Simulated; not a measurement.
# W4In4Br4, r2SCAN: a self-consistent calculation at fixed positions

Program: an electronic-structure code (development build), plane waves with its own PAW datasets. The cell is a known structure type with other elements put in, at an estimated volume. It was generated, and needn't be a real material.

## Input

Lengths are in Å, energies in eV and positions fractional. Keys for the starting density, mixing and convergence are left out.

```yaml
crystal:
  lattice:
    - [6.8818017, 0.0, 0.0]
    - [0.0, 7.09434186, 0.0]
    - [3.26153416, 0.0, 6.92198712]
  atoms:
    - { symbol: W, position: [0.7758, 0.1308, 0.4414] }
    - { symbol: W, position: [0.7242, 0.6308, 0.0586] }
    - { symbol: W, position: [0.2242, 0.8692, 0.5586] }
    - { symbol: W, position: [0.2758, 0.3692, 0.9414] }
    - { symbol: In, position: [0.8575, 0.3006, 0.1181] }
    - { symbol: In, position: [0.6425, 0.8006, 0.3819] }
    - { symbol: In, position: [0.1425, 0.6994, 0.8819] }
    - { symbol: In, position: [0.3575, 0.1994, 0.6181] }
    - { symbol: Br, position: [0.767, 0.1026, 0.9163] }
    - { symbol: Br, position: [0.733, 0.6026, 0.5837] }
    - { symbol: Br, position: [0.233, 0.8974, 0.0837] }
    - { symbol: Br, position: [0.267, 0.3974, 0.4163] }
kpoints:
  mp_grid: { grid: [3, 3, 3], shift: [0.5, 0.5, 0.5] }
magnetization:
  spin_polarized: false
scf:
  occupations: { method: fermi_dirac }
  lower_state_search: "off"
hamiltonian:
  pseudopotentials: { kind: paw }
  xc: r2scan
basis:
  ecutwfc: 500
```

## Result

- Free energy: -75184.8312 eV per cell, -6265.4026 eV per atom (its zero depends on the PAW datasets)
- Energy extrapolated to zero smearing: -75184.5249 eV per cell
- Valence electrons: 136
- k-points at the start of the run: 10
- Spin: not polarised

Electrons near each atom are the smooth valence density's integral over a sphere (radii in Å: W 1.40, In 1.40, Br 1.40). The spheres may overlap, only waves up to 11 Å⁻¹ are summed, and the values aren't ionic charges.

| Atom | Electrons |
|---|---|
| W 1 | 12.16 |
| W 2 | 12.16 |
| W 3 | 12.16 |
| W 4 | 12.16 |
| In 5 | 11.94 |
| In 6 | 11.94 |
| In 7 | 11.94 |
| In 8 | 11.94 |
| Br 9 | 6.15 |
| Br 10 | 6.15 |
| Br 11 | 6.15 |
| Br 12 | 6.15 |

Long-wave Fourier components of the smooth valence density, as its integral over the cell times exp(-iG·r), in electrons:

| h k l | d, Å | Re | Im |
|---|---|---|---|
| 1 0 1 | 6.098 | 44.8 | 0.00 |
| 0 1 1 | 4.954 | -22.9 | 0.00 |
| 0 1 -1 | 4.954 | -22.9 | 0.00 |
| 1 1 0 | 4.679 | -1.88 | 0.00 |
| 1 -1 0 | 4.679 | -1.88 | 0.00 |
| 1 1 1 | 4.625 | -13.2 | 0.00 |
| 1 -1 1 | 4.625 | 13.2 | 0.00 |
| 1 0 -1 | 3.879 | -11.4 | 0.00 |
| 0 2 0 | 3.547 | -25.9 | 0.00 |
| 0 0 2 | 3.461 | 34.5 | 0.00 |
| 1 1 -1 | 3.404 | 17.6 | 0.00 |
| 1 -1 -1 | 3.404 | -17.6 | 0.00 |
| 1 1 2 | 3.341 | -29.9 | 0.00 |
| 1 -1 2 | 3.341 | -29.9 | 0.00 |

This state isn't known to be the ground state.
